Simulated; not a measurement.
# Rb3Cl6Sc, PBE: a self-consistent calculation at fixed positions

Program: an electronic-structure code (development build), plane waves with its own PAW datasets. The cell is a slab in vacuum. It was generated, and needn't be a real material.

## Input

Lengths are in Å, energies in eV and positions fractional. Keys for the starting density, mixing and convergence are left out.

```yaml
crystal:
  lattice:
    - [7.487117, 0.0, 0.0]
    - [0.09296, -7.227931, 0.0]
    - [0.0, 0.0, 14.002524]
  atoms:
    - { symbol: Rb, position: [0.388755, 0.111764, 0.101517] }
    - { symbol: Rb, position: [0.887235, 0.61577, 0.10362] }
    - { symbol: Rb, position: [0.866802, 0.117734, 0.301642] }
    - { symbol: Cl, position: [0.155682, 0.856475, 0.305161] }
    - { symbol: Cl, position: [0.376429, 0.61034, 0.125557] }
    - { symbol: Cl, position: [0.593461, 0.383014, 0.300246] }
    - { symbol: Cl, position: [0.880345, 0.10355, 0.086216] }
    - { symbol: Cl, position: [0.144396, 0.403286, 0.302847] }
    - { symbol: Cl, position: [0.606025, 0.854196, 0.301452] }
    - { symbol: Sc, position: [0.376343, 0.616591, 0.304482] }
kpoints:
  mp_grid: { grid: [3, 3, 1], shift: [0.5, 0.0, 0.0] }
magnetization:
  spin_polarized: false
scf:
  occupations: { method: fermi_dirac }
  lower_state_search: "off"
hamiltonian:
  pseudopotentials: { kind: paw }
  xc: pbe
basis:
  ecutwfc: 420
```

## Result

- Free energy: -18433.1680 eV per cell, -1843.3168 eV per atom (its zero depends on the PAW datasets)
- Energy extrapolated to zero smearing: -18433.1680 eV per cell
- Valence electrons: 80
- k-points at the start of the run: 5
- Spin: not polarised

Electrons near each atom are the smooth valence density's integral over a sphere (radii in Å: Rb 1.40, Cl 1.28, Sc 1.40). The spheres may overlap, only waves up to 11 Å⁻¹ are summed, and the values aren't ionic charges.

| Atom | Electrons |
|---|---|
| Rb 1 | 7.42 |
| Rb 2 | 7.42 |
| Rb 3 | 7.57 |
| Cl 4 | 6.28 |
| Cl 5 | 6.22 |
| Cl 6 | 6.30 |
| Cl 7 | 6.19 |
| Cl 8 | 6.28 |
| Cl 9 | 6.27 |
| Sc 10 | 9.75 |

Long-wave Fourier components of the smooth valence density, as its integral over the cell times exp(-iG·r), in electrons:

| h k l | d, Å | Re | Im |
|---|---|---|---|
| 0 0 1 | 14.002 | 9.14 | -62.8 |
| 1 0 0 | 7.487 | -4.36 | -3.85 |
| 0 1 0 | 7.228 | -3.13 | 3.67 |
| 0 0 2 | 7.001 | -26.3 | -0.35 |
| 1 0 1 | 6.602 | -2.21 | 7.14 |
| 1 0 -1 | 6.602 | 6.48 | -2.86 |
| 0 1 1 | 6.423 | 6.33 | 2.44 |
| 0 1 -1 | 6.423 | -1.87 | -5.79 |
| 1 1 0 | 5.234 | 13.9 | 2.93 |
| 1 -1 0 | 5.167 | -0.53 | 14.0 |
| 1 0 2 | 5.114 | 7.48 | 2.32 |
| 1 0 -2 | 5.114 | 3.19 | 6.48 |
| 0 1 2 | 5.029 | 3.53 | -5.85 |
| 0 1 -2 | 5.029 | 6.51 | -2.30 |

This state isn't known to be the ground state.
